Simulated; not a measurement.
# Ca2Mg4Bi4, LDA: a self-consistent calculation at fixed positions

Program: an electronic-structure code (development build), plane waves with its own PAW datasets. The cell is a crystal's, with a point defect. It was generated, and needn't be a real material.

## Input

Lengths are in Å, energies in eV and positions fractional. Keys for the starting density, mixing and convergence are left out.

```yaml
crystal:
  lattice:
    - [7.200959, 4.150614, -0.003414]
    - [-2.402928, 4.155131, 0.001195]
    - [4.798211, -0.002178, 7.769455]
  atoms:
    - { symbol: Ca, position: [0.014364, 0.033152, 0.001718] }
    - { symbol: Ca, position: [0.511886, 0.48235, 0.012391] }
    - { symbol: Mg, position: [0.336934, 0.244367, 0.633973] }
    - { symbol: Bi, position: [0.880482, 0.818596, 0.613382] }
    - { symbol: Mg, position: [0.149757, 0.205823, 0.378681] }
    - { symbol: Mg, position: [0.642731, 0.707313, 0.360172] }
    - { symbol: Bi, position: [0.985833, 0.694923, 0.281095] }
    - { symbol: Bi, position: [0.5205, 0.083012, 0.279153] }
    - { symbol: Mg, position: [0.439224, 0.850006, 0.788143] }
    - { symbol: Bi, position: [0.964889, 0.355473, 0.738044] }
kpoints:
  mp_grid: { grid: [3, 4, 3], shift: [0.0, 0.5, 0.0] }
magnetization:
  spin_polarized: false
scf:
  occupations: { method: fermi_dirac }
  lower_state_search: "off"
hamiltonian:
  pseudopotentials: { kind: paw }
  xc: lda
basis:
  ecutwfc: 420
```

## Result

- Free energy: -59495.0526 eV per cell, -5949.5053 eV per atom (its zero depends on the PAW datasets)
- Energy extrapolated to zero smearing: -59494.9814 eV per cell
- Valence electrons: 120
- k-points at the start of the run: 18
- Spin: not polarised

Electrons near each atom are the smooth valence density's integral over a sphere (radii in Å: Ca 1.40, Mg 1.40, Bi 1.40). The spheres may overlap, only waves up to 11 Å⁻¹ are summed, and the values aren't ionic charges.

| Atom | Electrons |
|---|---|
| Ca 1 | 8.36 |
| Ca 2 | 8.35 |
| Mg 3 | 8.94 |
| Bi 4 | 13.07 |
| Mg 5 | 8.92 |
| Mg 6 | 9.10 |
| Bi 7 | 13.14 |
| Bi 8 | 13.13 |
| Mg 9 | 8.88 |
| Bi 10 | 13.12 |

Long-wave Fourier components of the smooth valence density, as its integral over the cell times exp(-iG·r), in electrons:

| h k l | d, Å | Re | Im |
|---|---|---|---|
| 0 0 1 | 7.772 | -15.2 | -2.59 |
| 1 0 0 | 7.332 | 8.95 | 3.11 |
| 1 0 1 | 7.327 | -3.83 | 6.04 |
| 0 1 0 | 4.587 | 8.93 | 2.35 |
| 0 1 -1 | 4.586 | -10.6 | 1.57 |
| 1 0 -1 | 4.399 | -9.87 | -8.01 |
| 1 0 2 | 4.395 | 0.77 | -9.35 |
| 1 -1 1 | 4.159 | -21.6 | 2.00 |
| 2 0 1 | 4.156 | -18.9 | -8.22 |
| 1 1 0 | 4.154 | -25.7 | -2.21 |
| 0 0 2 | 3.886 | -22.9 | 6.18 |
| 1 -1 0 | 3.668 | 16.8 | -5.38 |
| 2 0 0 | 3.666 | 38.6 | 8.07 |
| 1 -1 2 | 3.666 | 26.1 | -6.62 |

This state isn't known to be the ground state.
